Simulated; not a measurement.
# Na3SO4F, PBE: a self-consistent calculation at fixed positions

Program: an electronic-structure code (development build), plane waves with its own PAW datasets. The cell is strained, with displaced atoms. It was generated, and needn't be a real material.

## Input

Lengths are in Å, energies in eV and positions fractional. Keys for the starting density, mixing and convergence are left out.

```yaml
crystal:
  lattice:
    - [5.010236, 0.000677, 0.000209]
    - [-0.156702, 5.012575, 0.014653]
    - [-0.157192, -0.14793, 5.007533]
  atoms:
    - { symbol: Na, position: [0.498265, 0.50059, 0.002794] }
    - { symbol: Na, position: [0.044104, 0.519817, 0.503735] }
    - { symbol: Na, position: [0.497217, 0.011483, 0.529493] }
    - { symbol: S, position: [0.498477, 0.47708, 0.469719] }
    - { symbol: O, position: [0.314819, 0.348194, 0.299721] }
    - { symbol: O, position: [0.659146, 0.709281, 0.362742] }
    - { symbol: O, position: [0.320645, 0.650009, 0.703469] }
    - { symbol: O, position: [0.661678, 0.34614, 0.659454] }
    - { symbol: F, position: [0.991364, 0.990704, 0.020057] }
kpoints:
  mp_grid: { grid: [4, 4, 4], shift: [0.5, 0.0, 0.5] }
magnetization:
  spin_polarized: false
scf:
  occupations: { method: fermi_dirac }
  lower_state_search: "off"
hamiltonian:
  pseudopotentials: { kind: paw }
  xc: pbe
basis:
  ecutwfc: 420
```

## Result

- Free energy: -8435.6093 eV per cell, -937.2899 eV per atom (its zero depends on the PAW datasets)
- Energy extrapolated to zero smearing: -8435.6093 eV per cell
- Valence electrons: 64
- k-points at the start of the run: 32
- Spin: not polarised

Electrons near each atom are the smooth valence density's integral over a sphere (radii in Å: Na 1.40, S 1.32, O 0.95, F 0.96). The spheres may overlap, only waves up to 11 Å⁻¹ are summed, and the values aren't ionic charges.

| Atom | Electrons |
|---|---|
| Na 1 | 9.31 |
| Na 2 | 9.49 |
| Na 3 | 9.13 |
| S 4 | 10.29 |
| O 5 | 6.15 |
| O 6 | 5.93 |
| O 7 | 5.83 |
| O 8 | 6.08 |
| F 9 | 6.61 |

Long-wave Fourier components of the smooth valence density, as its integral over the cell times exp(-iG·r), in electrons:

| h k l | d, Å | Re | Im |
|---|---|---|---|
| 0 1 0 | 5.011 | -15.9 | 1.23 |
| 0 0 1 | 5.008 | -14.7 | 0.55 |
| 1 0 0 | 5.005 | -15.8 | -2.80 |
| 1 -1 0 | 3.599 | 7.27 | 2.66 |
| 1 0 -1 | 3.599 | 6.65 | 1.69 |
| 0 1 -1 | 3.590 | 6.64 | 0.04 |
| 0 1 1 | 3.496 | 5.29 | -0.97 |
| 1 1 0 | 3.486 | 6.33 | 5.54 |
| 1 0 1 | 3.485 | 6.04 | -1.53 |
| 1 -1 -1 | 2.928 | 18.9 | 13.4 |
| 1 1 -1 | 2.918 | 20.9 | -11.7 |
| 1 -1 1 | 2.917 | 22.0 | -13.6 |
| 1 1 1 | 2.808 | 21.6 | 7.83 |
| 0 2 0 | 2.505 | 17.4 | 0.26 |

This state isn't known to be the ground state.
